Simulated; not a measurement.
# Zn4P4Yb2, PBE +U: a self-consistent calculation at fixed positions

Program: an electronic-structure code (development build), plane waves with its own PAW datasets. The cell matches entry 8103564 of the Crystallography Open Database, at 1.044 times its volume per atom.

## Input

Lengths are in Å, energies in eV and positions fractional. Keys for the starting density, mixing and convergence are left out.

```yaml
crystal:
  lattice:
    - [4.09372094, 0.0, 0.0]
    - [-4.09372094, 7.09052758, 0.0]
    - [0.0, 0.0, 6.84214474]
  atoms:
    - { symbol: Zn, position: [0.3333, 0.33335, 0.634] }
    - { symbol: Zn, position: [0.3333, 0.83335, 0.634] }
    - { symbol: Zn, position: [0.6667, 0.16665, 0.366] }
    - { symbol: Zn, position: [0.6667, 0.66665, 0.366] }
    - { symbol: P, position: [0.3333, 0.33335, 0.2589] }
    - { symbol: P, position: [0.3333, 0.83335, 0.2589] }
    - { symbol: P, position: [0.6667, 0.16665, 0.7411] }
    - { symbol: P, position: [0.6667, 0.66665, 0.7411] }
    - { symbol: Yb, position: [0.0, 0.0, 0.0] }
    - { symbol: Yb, position: [0.0, 0.5, 0.0] }
kpoints:
  mp_grid: { grid: [5, 3, 3], shift: [0.5, 0.5, 0.0] }
magnetization:
  spin_polarized: true
scf:
  occupations: { method: fermi_dirac, width: 0.0806 }
hamiltonian:
  pseudopotentials: { kind: paw }
  xc: pbe
  hubbard:
    projectors: all-electron-ortho-atomic
    sites: [{ species: Yb, l: f, u_eff: 7.25 }]
basis:
  ecutwfc: 420
```

## Result

- Free energy: -43895.2024 eV per cell, -4389.5202 eV per atom (its zero depends on the PAW datasets)
- Energy extrapolated to zero smearing: -43895.2023 eV per cell
- Valence electrons: 116
- k-points at the start of the run: 23
- Spin: collinear, with every site's spin moment under 0.01 μB

Electrons near each atom are the smooth valence density's integral over a sphere (radii in Å: Zn 1.40, P 1.39, Yb 1.40). The spheres may overlap, only waves up to 11 Å⁻¹ are summed, and the values aren't ionic charges.

| Atom | Electrons |
|---|---|
| Zn 1 | 11.31 |
| Zn 2 | 11.31 |
| Zn 3 | 11.31 |
| Zn 4 | 11.31 |
| P 5 | 4.63 |
| P 6 | 4.63 |
| P 7 | 4.63 |
| P 8 | 4.63 |
| Yb 9 | 22.15 |
| Yb 10 | 22.15 |

Long-wave Fourier components of the smooth valence density, as its integral over the cell times exp(-iG·r), in electrons:

| h k l | d, Å | Re | Im |
|---|---|---|---|
| 0 0 1 | 6.842 | 13.6 | 0.00 |
| 1 0 0 | 3.545 | 12.8 | 0.00 |
| 1 -2 0 | 3.545 | 12.8 | 0.00 |
| 0 2 0 | 3.545 | 12.8 | 0.00 |
| 0 0 2 | 3.421 | 22.1 | 0.00 |
| 1 0 1 | 3.148 | 61.0 | 0.00 |
| 1 0 -1 | 3.148 | 30.3 | 0.00 |
| 1 -2 1 | 3.148 | 30.4 | 0.00 |
| 1 -2 -1 | 3.148 | 61.0 | 0.00 |
| 0 2 1 | 3.148 | 30.3 | 0.00 |
| 0 2 -1 | 3.148 | 61.0 | 0.00 |
| 1 0 2 | 2.462 | 7.44 | 0.00 |
| 1 0 -2 | 2.462 | 58.1 | 0.00 |
| 1 -2 2 | 2.462 | 58.1 | 0.00 |

This state isn't known to be the ground state.
